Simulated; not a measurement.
# Ag2Sm2Hg4O8, PBE: a self-consistent calculation at fixed positions

Program: an electronic-structure code (development build), plane waves with its own PAW datasets. The cell is a slab in vacuum. It was generated, and needn't be a real material.

## Input

Lengths are in Å, energies in eV and positions fractional. Keys for the starting density, mixing and convergence are left out.

```yaml
crystal:
  lattice:
    - [9.299591, 0.0, 0.0]
    - [0.008176, 3.642436, 0.0]
    - [0.0, 0.0, 22.82119306]
  atoms:
    - { symbol: Ag, position: [0.48642, 0.043367, 0.37246081] }
    - { symbol: Ag, position: [0.310574, 0.971463, 0.51632069] }
    - { symbol: Sm, position: [0.919612, 0.993185, 0.4379183] }
    - { symbol: Sm, position: [0.736385, 0.010297, 0.57805295] }
    - { symbol: Hg, position: [0.601244, 0.496219, 0.46483124] }
    - { symbol: Hg, position: [0.418256, 0.563857, 0.61248056] }
    - { symbol: Hg, position: [0.218204, 0.465822, 0.40255775] }
    - { symbol: Hg, position: [0.025742, 0.517336, 0.55244678] }
    - { symbol: O, position: [0.77164, 0.539317, 0.40803591] }
    - { symbol: O, position: [0.594903, 0.545057, 0.55979243] }
    - { symbol: O, position: [0.687416, 0.979265, 0.48076185] }
    - { symbol: O, position: [0.548338, 0.981165, 0.62753919] }
    - { symbol: O, position: [0.033405, 0.532083, 0.4522626] }
    - { symbol: O, position: [0.88979, 0.517912, 0.59613224] }
    - { symbol: O, position: [0.138482, 0.001336, 0.37722951] }
    - { symbol: O, position: [0.948307, 0.014526, 0.53812686] }
kpoints:
  mp_grid: { grid: [2, 5, 1], shift: [0.0, 0.0, 0.0] }
magnetization:
  spin_polarized: false
scf:
  occupations: { method: fermi_dirac }
  lower_state_search: "off"
hamiltonian:
  pseudopotentials: { kind: paw }
  xc: pbe
efield:
  axis: 3
  dipole_correction: true
basis:
  ecutwfc: 420
```

## Result

- Free energy: -91438.7771 eV per cell, -5714.9236 eV per atom (its zero depends on the PAW datasets)
- Energy extrapolated to zero smearing: -91438.1023 eV per cell
- Valence electrons: 198
- k-points at the start of the run: 6
- Spin: not polarised

Electrons near each atom are the smooth valence density's integral over a sphere (radii in Å: Ag 1.40, Sm 1.40, Hg 1.40, O 0.95). The spheres may overlap, only waves up to 11 Å⁻¹ are summed, and the values aren't ionic charges.

| Atom | Electrons |
|---|---|
| Ag 1 | 17.80 |
| Ag 2 | 17.83 |
| Sm 3 | 14.03 |
| Sm 4 | 14.10 |
| Hg 5 | 19.01 |
| Hg 6 | 18.78 |
| Hg 7 | 18.89 |
| Hg 8 | 19.95 |
| O 9 | 5.58 |
| O 10 | 5.72 |
| O 11 | 5.76 |
| O 12 | 5.65 |
| O 13 | 5.78 |
| O 14 | 6.10 |
| O 15 | 5.63 |
| O 16 | 5.83 |

Long-wave Fourier components of the smooth valence density, as its integral over the cell times exp(-iG·r), in electrons:

| h k l | d, Å | Re | Im |
|---|---|---|---|
| 0 0 1 | 22.821 | -171 | -5.25 |
| 0 0 2 | 11.411 | 103 | 6.17 |
| 1 0 0 | 9.300 | -14.7 | -0.03 |
| 1 0 1 | 8.612 | -1.59 | -5.76 |
| 1 0 -1 | 8.612 | 17.2 | 0.65 |
| 0 0 3 | 7.607 | -26.1 | -1.61 |
| 1 0 2 | 7.209 | 21.1 | 12.8 |
| 1 0 -2 | 7.209 | -5.49 | 3.73 |
| 1 0 3 | 5.888 | -29.1 | -14.9 |
| 1 0 -3 | 5.888 | -10.7 | -9.58 |
| 0 0 4 | 5.705 | -29.3 | -5.61 |
| 1 0 4 | 4.863 | 17.1 | 7.74 |
| 1 0 -4 | 4.863 | 20.0 | 12.8 |
| 2 0 0 | 4.650 | 18.7 | -0.74 |

This state isn't known to be the ground state.
